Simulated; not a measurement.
# Te2Ru2, LDA +U: a self-consistent calculation at fixed positions

Program: an electronic-structure code (development build), plane waves with its own PAW datasets. The cell is a known structure type with other elements put in, then strained and with its atoms displaced. It was generated, and needn't be a real material.

## Input

Lengths are in Å, energies in eV and positions fractional. Keys for the starting density, mixing and convergence are left out.

```yaml
crystal:
  lattice:
    - [1.997221, 3.458989, 0.002916]
    - [-1.994026, 3.457145, -0.001036]
    - [0.005607, 0.00154, 5.66466]
  atoms:
    - { symbol: Te, position: [0.29617, 0.387446, 0.267603] }
    - { symbol: Te, position: [0.737073, 0.649548, 0.771898] }
    - { symbol: Ru, position: [0.027709, 0.947362, 0.987599], spin: 2, spin_axis: [0.00099, 0.00027, 1.0] }
    - { symbol: Ru, position: [0.974347, 0.004557, 0.496464], spin: -2, spin_axis: [0.00099, 0.00027, 1.0] }
kpoints:
  mp_grid: { grid: [5, 5, 3], shift: [0.5, 0.0, 0.0] }
magnetization:
  noncollinear: true
  spin_orbit: false
scf:
  occupations: { method: fermi_dirac }
hamiltonian:
  pseudopotentials: { kind: paw }
  xc: lda
  hubbard:
    projectors: all-electron-ortho-atomic
    sites: [{ species: Ru, l: d, u_eff: 3.96 }]
basis:
  ecutwfc: 420
```

## Result

- Free energy: -25163.7540 eV per cell, -6290.9385 eV per atom (its zero depends on the PAW datasets)
- Energy extrapolated to zero smearing: -25163.7189 eV per cell
- Valence electrons: 64
- k-points at the start of the run: 75
- Spin: spinor wavefunctions
- Total spin moment of the cell: about (0.0, 0.0, -0.7) μB

Electrons near each atom are the smooth valence density's integral over a sphere (radii in Å: Te 1.40, Ru 1.40). The spheres may overlap, only waves up to 11 Å⁻¹ are summed, and the values aren't ionic charges. The spin moments are the program's own, under a smooth weight round each atom that overlaps its neighbours', so an atom can show some of a neighbour's spin and they needn't add up to the total.

| Atom | Electrons | Spin moment (x, y, z), μB |
|---|---|---|
| Te 1 | 14.32 | 0.00, 0.00, 0.02 |
| Te 2 | 14.38 | 0.00, 0.00, 0.01 |
| Ru 3 | 15.51 | 0.00, 0.00, -0.30 |
| Ru 4 | 15.41 | 0.00, 0.00, -0.34 |

Eigenvalues of the Hubbard occupation matrices (spin and orbital together):

- Ru 3 4d: 0.46 0.58 0.65 0.70 0.79 0.85 0.93 0.93 0.94 0.94
- Ru 4 4d: 0.42 0.55 0.63 0.70 0.80 0.86 0.94 0.94 0.94 0.94

Long-wave Fourier components of the smooth valence density, as its integral over the cell times exp(-iG·r), in electrons:

| h k l | d, Å | Re | Im |
|---|---|---|---|
| 0 0 1 | 5.665 | 0.32 | 0.72 |
| 1 0 0 | 3.458 | 17.7 | 0.27 |
| 1 1 0 | 3.458 | 9.46 | 5.94 |
| 0 1 0 | 3.455 | 7.11 | 4.93 |
| 1 0 1 | 2.954 | -17.6 | 1.41 |
| 1 1 1 | 2.952 | 13.6 | -4.18 |
| 0 1 -1 | 2.952 | 13.0 | 3.03 |
| 1 1 -1 | 2.951 | -14.8 | 1.14 |
| 1 0 -1 | 2.949 | 17.8 | -3.40 |
| 0 1 1 | 2.948 | -14.1 | 7.16 |
| 0 0 2 | 2.832 | 1.17 | 6.30 |
| 1 0 2 | 2.193 | 15.3 | 0.53 |
| 0 1 -2 | 2.192 | 22.6 | 1.93 |
| 1 1 2 | 2.192 | 20.4 | -0.43 |

This state isn't known to be the ground state.
